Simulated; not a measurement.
# Ba3P3Na3, PBE: a self-consistent calculation at fixed positions

Program: an electronic-structure code (development build), plane waves with its own PAW datasets. The cell is strained, with displaced atoms. It was generated, and needn't be a real material.

## Input

Lengths are in Å, energies in eV and positions fractional. Keys for the starting density, mixing and convergence are left out.

```yaml
crystal:
  lattice:
    - [4.097293, 7.051935, 0.008382]
    - [-4.036256, 7.016695, -0.022037]
    - [0.017914, -0.004643, 4.82138]
  atoms:
    - { symbol: Ba, position: [0.591442, 0.433818, 0.480677] }
    - { symbol: Ba, position: [0.417036, 0.982966, 0.536305] }
    - { symbol: Ba, position: [0.988236, 0.619558, 0.475217] }
    - { symbol: P, position: [0.34507, 0.332493, 0.034211] }
    - { symbol: P, position: [0.647377, 0.697304, 0.012556] }
    - { symbol: Na, position: [0.256707, 0.76593, 0.993741] }
    - { symbol: Na, position: [0.744415, 0.025203, 0.997351] }
    - { symbol: Na, position: [0.999259, 0.236246, 0.975545] }
    - { symbol: P, position: [0.965036, 0.998016, 0.470693] }
kpoints:
  mp_grid: { grid: [3, 3, 4], shift: [0.0, 0.0, 0.0] }
magnetization:
  spin_polarized: false
scf:
  occupations: { method: fermi_dirac }
  lower_state_search: "off"
hamiltonian:
  pseudopotentials: { kind: paw }
  xc: pbe
basis:
  ecutwfc: 420
```

## Result

- Free energy: -24581.5277 eV per cell, -2731.2809 eV per atom (its zero depends on the PAW datasets)
- Energy extrapolated to zero smearing: -24581.5264 eV per cell
- Valence electrons: 72
- k-points at the start of the run: 19
- Spin: not polarised

Electrons near each atom are the smooth valence density's integral over a sphere (radii in Å: Ba 1.40, P 1.39, Na 1.40). The spheres may overlap, only waves up to 11 Å⁻¹ are summed, and the values aren't ionic charges.

| Atom | Electrons |
|---|---|
| Ba 1 | 7.36 |
| Ba 2 | 7.37 |
| Ba 3 | 7.38 |
| P 4 | 4.24 |
| P 5 | 4.35 |
| Na 6 | 8.29 |
| Na 7 | 8.33 |
| Na 8 | 8.24 |
| P 9 | 4.32 |

Long-wave Fourier components of the smooth valence density, as the integral over the cell of the density times exp(-iG·r), in electrons:

| h k l | d, Å | Re | Im |
|---|---|---|---|
| 1 0 0 | 7.068 | 1.17 | 1.81 |
| 1 1 0 | 7.034 | 5.08 | -0.74 |
| 0 1 0 | 7.015 | 5.36 | 2.08 |
| 0 0 1 | 4.821 | 8.38 | -0.48 |
| 2 1 0 | 4.078 | -5.07 | -1.44 |
| 1 -1 0 | 4.067 | -4.55 | 5.10 |
| 1 2 0 | 4.047 | -2.56 | 2.62 |
| 1 0 1 | 3.993 | 4.74 | -1.51 |
| 0 1 -1 | 3.987 | 5.92 | -5.17 |
| 1 1 -1 | 3.981 | 3.32 | -0.30 |
| 1 1 1 | 3.973 | 8.56 | -1.61 |
| 1 0 -1 | 3.973 | 2.95 | -1.06 |
| 0 1 1 | 3.960 | 7.31 | -0.35 |
| 2 0 0 | 3.534 | 2.15 | 1.54 |

This state isn't known to be the ground state.
